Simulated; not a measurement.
# K4Be2Sb2, r2SCAN: a self-consistent calculation at fixed positions

Program: an electronic-structure code (development build), plane waves with its own PAW datasets. The cell is a known structure type with other elements put in, at an estimated volume. It was generated, and needn't be a real material.

## Input

Lengths are in Å, energies in eV and positions fractional. Keys for the starting density, mixing and convergence are left out.

```yaml
crystal:
  lattice:
    - [5.09708, 4.047394, 0.0]
    - [5.09708, -4.047394, 0.0]
    - [0.0, 0.0, -6.13212]
  atoms:
    - { symbol: K, position: [0.6822, 0.9744, 0.76] }
    - { symbol: K, position: [0.3178, 0.0256, 0.26] }
    - { symbol: K, position: [0.9744, 0.6822, 0.24] }
    - { symbol: K, position: [0.0256, 0.3178, 0.74] }
    - { symbol: Be, position: [0.5023, 0.5023, 0.0] }
    - { symbol: Be, position: [0.4977, 0.4977, 0.5] }
    - { symbol: Sb, position: [0.237, 0.763, 0.75] }
    - { symbol: Sb, position: [0.763, 0.237, 0.25] }
kpoints:
  mp_grid: { grid: [3, 3, 3], shift: [0.0, 0.0, 0.0] }
magnetization:
  spin_polarized: false
scf:
  occupations: { method: fermi_dirac }
  lower_state_search: "off"
hamiltonian:
  pseudopotentials: { kind: paw }
  xc: r2scan
basis:
  ecutwfc: 500
```

## Result

- Free energy: -19355.2308 eV per cell, -2419.4038 eV per atom (its zero depends on the PAW datasets)
- Energy extrapolated to zero smearing: -19355.1443 eV per cell
- Valence electrons: 70
- k-points at the start of the run: 8
- Spin: not polarised

Electrons near each atom are the smooth valence density's integral over a sphere (radii in Å: K 1.40, Be 1.31, Sb 1.40). The spheres may overlap, only waves up to 11 Å⁻¹ are summed, and the values aren't ionic charges.

| Atom | Electrons |
|---|---|
| K 1 | 7.85 |
| K 2 | 7.85 |
| K 3 | 7.85 |
| K 4 | 7.85 |
| Be 5 | 1.34 |
| Be 6 | 1.34 |
| Sb 7 | 13.15 |
| Sb 8 | 13.15 |

Long-wave Fourier components of the smooth valence density, as its integral over the cell times exp(-iG·r), in electrons:

| h k l | d, Å | Re | Im |
|---|---|---|---|
| 0 1 0 | 6.339 | 7.81 | 0.00 |
| 1 0 0 | 6.339 | 7.81 | 0.00 |
| 1 1 0 | 5.097 | 11.8 | 0.00 |
| 0 1 1 | 4.407 | -13.2 | 0.91 |
| 0 1 -1 | 4.407 | 13.2 | 0.91 |
| 1 0 1 | 4.407 | 13.2 | 0.91 |
| 1 0 -1 | 4.407 | -13.2 | 0.91 |
| 1 -1 0 | 4.047 | -26.6 | 0.00 |
| 1 1 1 | 3.920 | 0.00 | 1.23 |
| 1 1 -1 | 3.920 | 0.00 | 1.23 |
| 1 -1 1 | 3.378 | -18.0 | 0.00 |
| 1 -1 -1 | 3.378 | 18.0 | 0.00 |
| 0 2 0 | 3.170 | -14.2 | 0.00 |
| 2 0 0 | 3.170 | -14.2 | 0.00 |

This state isn't known to be the ground state.
